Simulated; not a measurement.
# Li12P3, PBE: a self-consistent calculation at fixed positions

Program: an electronic-structure code (development build), plane waves with its own PAW datasets. The cell is a crystal's, with a point defect. It was generated, and needn't be a real material.

## Input

Lengths are in Å, energies in eV and positions fractional. Keys for the starting density, mixing and convergence are left out.

```yaml
crystal:
  lattice:
    - [6.424346, 3.743144, -0.029276]
    - [-2.126035, 3.716446, -0.003254]
    - [-0.023251, -0.020138, 7.684535]
  atoms:
    - { symbol: Li, position: [0.985914, 0.005725, 0.229067] }
    - { symbol: Li, position: [0.532139, 0.547819, 0.24265] }
    - { symbol: Li, position: [0.01494, 0.005878, 0.757294] }
    - { symbol: Li, position: [0.481804, 0.493018, 0.753108] }
    - { symbol: Li, position: [0.173979, 0.51209, 0.561766] }
    - { symbol: Li, position: [0.661108, 0.973995, 0.567317] }
    - { symbol: Li, position: [0.307998, 0.964347, 0.078642] }
    - { symbol: Li, position: [0.835674, 0.524606, 0.11302] }
    - { symbol: Li, position: [0.149268, 0.548119, 0.899445] }
    - { symbol: Li, position: [0.647959, 0.925931, 0.934241] }
    - { symbol: Li, position: [0.345647, 0.990417, 0.413588] }
    - { symbol: Li, position: [0.833581, 0.552223, 0.419749] }
    - { symbol: P, position: [0.15259, 0.49009, 0.243185] }
    - { symbol: P, position: [0.335424, 0.02107, 0.742412] }
    - { symbol: P, position: [0.811511, 0.4948, 0.72645] }
kpoints:
  mp_grid: { grid: [3, 4, 3], shift: [0.0, 0.0, 0.5] }
magnetization:
  spin_polarized: false
scf:
  occupations: { method: fermi_dirac }
  lower_state_search: "off"
hamiltonian:
  pseudopotentials: { kind: paw }
  xc: pbe
basis:
  ecutwfc: 420
```

## Result

- Free energy: -4729.7715 eV per cell, -315.3181 eV per atom (its zero depends on the PAW datasets)
- Energy extrapolated to zero smearing: -4729.7114 eV per cell
- Valence electrons: 51
- k-points at the start of the run: 19
- Spin: not polarised

Electrons near each atom are the smooth valence density's integral over a sphere (radii in Å: Li 1.40, P 1.39). The spheres may overlap, only waves up to 11 Å⁻¹ are summed, and the values aren't ionic charges.

| Atom | Electrons |
|---|---|
| Li 1 | 2.78 |
| Li 2 | 2.57 |
| Li 3 | 2.84 |
| Li 4 | 2.99 |
| Li 5 | 2.73 |
| Li 6 | 2.65 |
| Li 7 | 2.69 |
| Li 8 | 2.72 |
| Li 9 | 2.70 |
| Li 10 | 2.58 |
| Li 11 | 2.65 |
| Li 12 | 2.81 |
| P 13 | 4.44 |
| P 14 | 4.49 |
| P 15 | 4.39 |

Long-wave Fourier components of the smooth valence density, as its integral over the cell times exp(-iG·r), in electrons:

| h k l | d, Å | Re | Im |
|---|---|---|---|
| 0 0 1 | 7.684 | -0.59 | 3.52 |
| 1 0 0 | 7.435 | 2.02 | -3.21 |
| 1 0 -1 | 5.364 | 1.95 | 2.15 |
| 1 0 1 | 5.322 | -0.94 | -3.54 |
| 0 1 0 | 4.281 | -3.19 | 3.57 |
| 0 0 2 | 3.842 | -8.39 | -1.56 |
| 0 1 -1 | 3.742 | -0.13 | -1.62 |
| 0 1 1 | 3.738 | 1.62 | 3.39 |
| 1 1 0 | 3.723 | -5.35 | -3.80 |
| 2 0 0 | 3.717 | -3.88 | 0.62 |
| 1 -1 0 | 3.698 | -2.84 | -2.51 |
| 1 0 -2 | 3.424 | -2.59 | 2.13 |
| 1 0 2 | 3.402 | -0.74 | 0.78 |
| 1 1 -1 | 3.357 | 2.56 | -0.33 |

This state isn't known to be the ground state.
